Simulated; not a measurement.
# Fe2In4S8, a composed functional: a self-consistent calculation at fixed positions

Program: an electronic-structure code (development build), plane waves with its own PAW datasets. The cell is strained, with displaced atoms. It was generated, and needn't be a real material.

## Input

Lengths are in Å, energies in eV and positions fractional. Keys for the starting density, mixing and convergence are left out.

```yaml
crystal:
  lattice:
    - [0.021463, 5.138294, 5.100599]
    - [5.052616, -0.017808, 5.13987]
    - [5.012093, 5.137042, 0.022715]
  atoms:
    - { symbol: Fe, position: [0.005382, 0.003813, 0.995394] }
    - { symbol: Fe, position: [0.257018, 0.248915, 0.244252] }
    - { symbol: In, position: [0.633344, 0.628979, 0.618292] }
    - { symbol: In, position: [0.128818, 0.619109, 0.617821] }
    - { symbol: In, position: [0.6302, 0.620107, 0.125539] }
    - { symbol: In, position: [0.625903, 0.11853, 0.621909] }
    - { symbol: S, position: [0.384024, 0.373428, 0.382013] }
    - { symbol: S, position: [0.401956, 0.876946, 0.869493] }
    - { symbol: S, position: [0.384612, 0.383671, 0.85496] }
    - { symbol: S, position: [0.87803, 0.397316, 0.859677] }
    - { symbol: S, position: [0.852212, 0.378012, 0.380875] }
    - { symbol: S, position: [0.859136, 0.855162, 0.867513] }
    - { symbol: S, position: [0.383508, 0.849155, 0.396396] }
    - { symbol: S, position: [0.866039, 0.877355, 0.396293] }
kpoints:
  mp_grid: { grid: [3, 3, 3], shift: [0.0, 0.5, 0.5] }
magnetization:
  spin_polarized: false
scf:
  occupations: { method: methfessel_paxton, width: 0.0177 }
  lower_state_search: "off"
hamiltonian:
  pseudopotentials: { kind: paw }
  xc: { exchange: { rpbe: 0.44, pbe: 0.56 }, correlation: lda }
basis:
  ecutwfc: 420
```

## Result

- Free energy: -39011.4039 eV per cell, -2786.5289 eV per atom (its zero depends on the PAW datasets)
- Energy extrapolated to zero smearing: -39011.4040 eV per cell
- Valence electrons: 132
- k-points at the start of the run: 14
- Spin: not polarised

Electrons near each atom are the smooth valence density's integral over a sphere (radii in Å: Fe 1.40, In 1.40, S 1.32). The spheres may overlap, only waves up to 11 Å⁻¹ are summed, and the values aren't ionic charges.

| Atom | Electrons |
|---|---|
| Fe 1 | 15.48 |
| Fe 2 | 15.59 |
| In 3 | 11.77 |
| In 4 | 11.81 |
| In 5 | 11.80 |
| In 6 | 11.87 |
| S 7 | 5.61 |
| S 8 | 5.62 |
| S 9 | 5.56 |
| S 10 | 5.61 |
| S 11 | 5.58 |
| S 12 | 5.61 |
| S 13 | 5.58 |
| S 14 | 5.64 |

Long-wave Fourier components of the smooth valence density, as its integral over the cell times exp(-iG·r), in electrons:

| h k l | d, Å | Re | Im |
|---|---|---|---|
| 0 1 0 | 5.917 | -2.56 | 2.22 |
| 1 1 1 | 5.890 | -2.36 | -5.09 |
| 1 0 0 | 5.856 | -3.23 | 3.15 |
| 0 0 1 | 5.854 | -3.51 | 2.84 |
| 1 0 1 | 5.146 | 0.30 | -0.04 |
| 1 1 0 | 5.109 | -2.30 | -0.22 |
| 0 1 1 | 5.021 | -0.76 | -0.53 |
| 0 1 -1 | 3.631 | 25.3 | -1.81 |
| 2 1 1 | 3.620 | 25.5 | -2.15 |
| 1 2 1 | 3.603 | 25.2 | -1.55 |
| 1 -1 0 | 3.601 | 25.1 | -0.39 |
| 1 1 2 | 3.587 | 25.0 | 0.99 |
| 1 0 -1 | 3.559 | 24.9 | -1.87 |
| 1 -1 1 | 3.104 | 21.7 | -23.2 |

This state isn't known to be the ground state.
